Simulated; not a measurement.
# AuCe2Si4Al6, r2SCAN: a self-consistent calculation at fixed positions

Program: an electronic-structure code (development build), plane waves with its own PAW datasets. The cell is a known structure type with other elements put in, at an estimated volume. It was generated, and needn't be a real material.

## Input

Lengths are in Å, energies in eV and positions fractional. Keys for the starting density, mixing and convergence are left out.

```yaml
crystal:
  lattice:
    - [4.217666, 0.0, 0.0]
    - [-2.108833, 3.652613, 0.0]
    - [-2.108833, 1.217538, 16.872948]
  atoms:
    - { symbol: Au, position: [0.0, 0.0, 0.0] }
    - { symbol: Ce, position: [0.43427, 0.56573, 0.30291] }
    - { symbol: Ce, position: [0.56573, 0.43427, 0.69709] }
    - { symbol: Si, position: [0.135, 0.865, 0.405] }
    - { symbol: Si, position: [0.865, 0.135, 0.595] }
    - { symbol: Si, position: [0.73423, 0.26577, 0.20259] }
    - { symbol: Si, position: [0.26577, 0.73423, 0.79741] }
    - { symbol: Al, position: [0.68283, 0.31717, 0.04839] }
    - { symbol: Al, position: [0.31717, 0.68283, 0.95161] }
    - { symbol: Al, position: [0.0517, 0.9483, 0.1551] }
    - { symbol: Al, position: [0.9483, 0.0517, 0.8449] }
    - { symbol: Al, position: [0.81459, 0.18541, 0.44367] }
    - { symbol: Al, position: [0.18541, 0.81459, 0.55633] }
kpoints:
  mp_grid: { grid: [5, 5, 1], shift: [0.5, 0.5, 0.5] }
magnetization:
  spin_polarized: false
scf:
  occupations: { method: fermi_dirac, width: 0.0542 }
  lower_state_search: standard
hamiltonian:
  pseudopotentials: { kind: paw }
  xc: r2scan
basis:
  ecutwfc: 500
```

## Result

- Free energy: -32146.8437 eV per cell, -2472.8341 eV per atom (its zero depends on the PAW datasets)
- Energy extrapolated to zero smearing: -32146.7778 eV per cell
- Valence electrons: 77
- k-points at the start of the run: 9
- Spin: not polarised

Electrons near each atom are the smooth valence density's integral over a sphere (radii in Å: Au 1.40, Ce 1.40, Si 1.40, Al 1.40). The spheres may overlap, only waves up to 11 Å⁻¹ are summed, and the values aren't ionic charges.

| Atom | Electrons |
|---|---|
| Au 1 | 18.29 |
| Ce 2 | 9.36 |
| Ce 3 | 9.36 |
| Si 4 | 3.56 |
| Si 5 | 3.56 |
| Si 6 | 3.51 |
| Si 7 | 3.51 |
| Al 8 | 2.23 |
| Al 9 | 2.23 |
| Al 10 | 2.10 |
| Al 11 | 2.10 |
| Al 12 | 2.15 |
| Al 13 | 2.15 |

Long-wave Fourier components of the smooth valence density, as its integral over the cell times exp(-iG·r), in electrons:

| h k l | d, Å | Re | Im |
|---|---|---|---|
| 0 0 1 | 16.873 | 10.3 | 0.00 |
| 0 0 2 | 8.437 | 4.12 | 0.00 |
| 0 0 3 | 5.624 | 24.9 | 0.00 |
| 0 0 4 | 4.218 | 16.0 | 0.00 |
| 0 1 0 | 3.643 | 6.26 | 0.00 |
| 1 0 0 | 3.643 | 6.26 | 0.00 |
| 1 -1 -1 | 3.643 | 6.26 | 0.00 |
| 0 1 1 | 3.615 | 16.7 | 0.00 |
| 1 0 -1 | 3.615 | 16.7 | 0.00 |
| 1 -1 0 | 3.615 | 16.7 | 0.00 |
| 1 0 1 | 3.509 | 12.3 | 0.00 |
| 0 1 -1 | 3.509 | 12.3 | 0.00 |
| 1 -1 -2 | 3.509 | 12.4 | 0.00 |
| 1 0 -2 | 3.436 | 15.4 | 0.00 |

This state isn't known to be the ground state.
